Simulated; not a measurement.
# Ge4Er4O2, PBE: a self-consistent calculation at fixed positions

Program: an electronic-structure code (development build), plane waves with its own PAW datasets. The cell is a known structure type with other elements put in, then strained and with its atoms displaced. It was generated, and needn't be a real material.

## Input

Lengths are in Å, energies in eV and positions fractional. Keys for the starting density, mixing and convergence are left out.

```yaml
crystal:
  lattice:
    - [7.015532, 0.005003, 0.014074]
    - [0.005003, 7.015593, 0.00629]
    - [0.008295, 0.003707, 4.138186]
  atoms:
    - { symbol: Ge, position: [0.339647, 0.867074, 0.929951] }
    - { symbol: Ge, position: [0.145919, 0.3521, 0.952875] }
    - { symbol: Ge, position: [0.619102, 0.105872, 0.009514] }
    - { symbol: Ge, position: [0.888157, 0.621177, 0.00909] }
    - { symbol: Er, position: [0.191309, 0.686147, 0.428082] }
    - { symbol: Er, position: [0.333694, 0.162861, 0.539533] }
    - { symbol: Er, position: [0.810139, 0.318758, 0.528237] }
    - { symbol: Er, position: [0.675131, 0.859168, 0.548961] }
    - { symbol: O, position: [0.015858, 0.989296, 0.937747] }
    - { symbol: O, position: [0.504163, 0.507778, 0.060989] }
kpoints:
  mp_grid: { grid: [3, 3, 4], shift: [0.0, 0.0, 0.5] }
magnetization:
  spin_polarized: false
scf:
  occupations: { method: fermi_dirac }
  lower_state_search: "off"
hamiltonian:
  pseudopotentials: { kind: paw }
  xc: pbe
basis:
  ecutwfc: 420
```

## Result

- Free energy: -66658.2666 eV per cell, -6665.8267 eV per atom (its zero depends on the PAW datasets)
- Energy extrapolated to zero smearing: -66657.2147 eV per cell
- Valence electrons: 156
- k-points at the start of the run: 18
- Spin: not polarised

Electrons near each atom are the smooth valence density's integral over a sphere (radii in Å: Ge 1.40, Er 1.40, O 0.95). The spheres may overlap, only waves up to 11 Å⁻¹ are summed, and the values aren't ionic charges.

| Atom | Electrons |
|---|---|
| Ge 1 | 13.16 |
| Ge 2 | 12.97 |
| Ge 3 | 13.14 |
| Ge 4 | 12.89 |
| Er 5 | 20.13 |
| Er 6 | 20.21 |
| Er 7 | 19.98 |
| Er 8 | 20.11 |
| O 9 | 5.36 |
| O 10 | 5.32 |

Long-wave Fourier components of the smooth valence density, as its integral over the cell times exp(-iG·r), in electrons:

| h k l | d, Å | Re | Im |
|---|---|---|---|
| 0 1 0 | 7.016 | 8.65 | -0.53 |
| 1 0 0 | 7.016 | -3.26 | -4.00 |
| 1 1 0 | 4.964 | -22.4 | 3.35 |
| 1 -1 0 | 4.957 | -31.7 | -1.96 |
| 0 0 1 | 4.138 | -12.2 | 11.8 |
| 1 0 1 | 3.571 | 2.24 | -6.33 |
| 0 1 1 | 3.567 | 3.27 | 14.4 |
| 0 1 -1 | 3.562 | -12.4 | -8.78 |
| 1 0 -1 | 3.558 | 7.78 | -1.27 |
| 0 2 0 | 3.508 | -23.2 | 2.04 |
| 2 0 0 | 3.508 | -35.8 | -0.83 |
| 1 1 1 | 3.185 | 9.20 | -12.5 |
| 1 -1 1 | 3.179 | 4.23 | 2.81 |
| 1 -1 -1 | 3.174 | 9.89 | -6.74 |

This state isn't known to be the ground state.
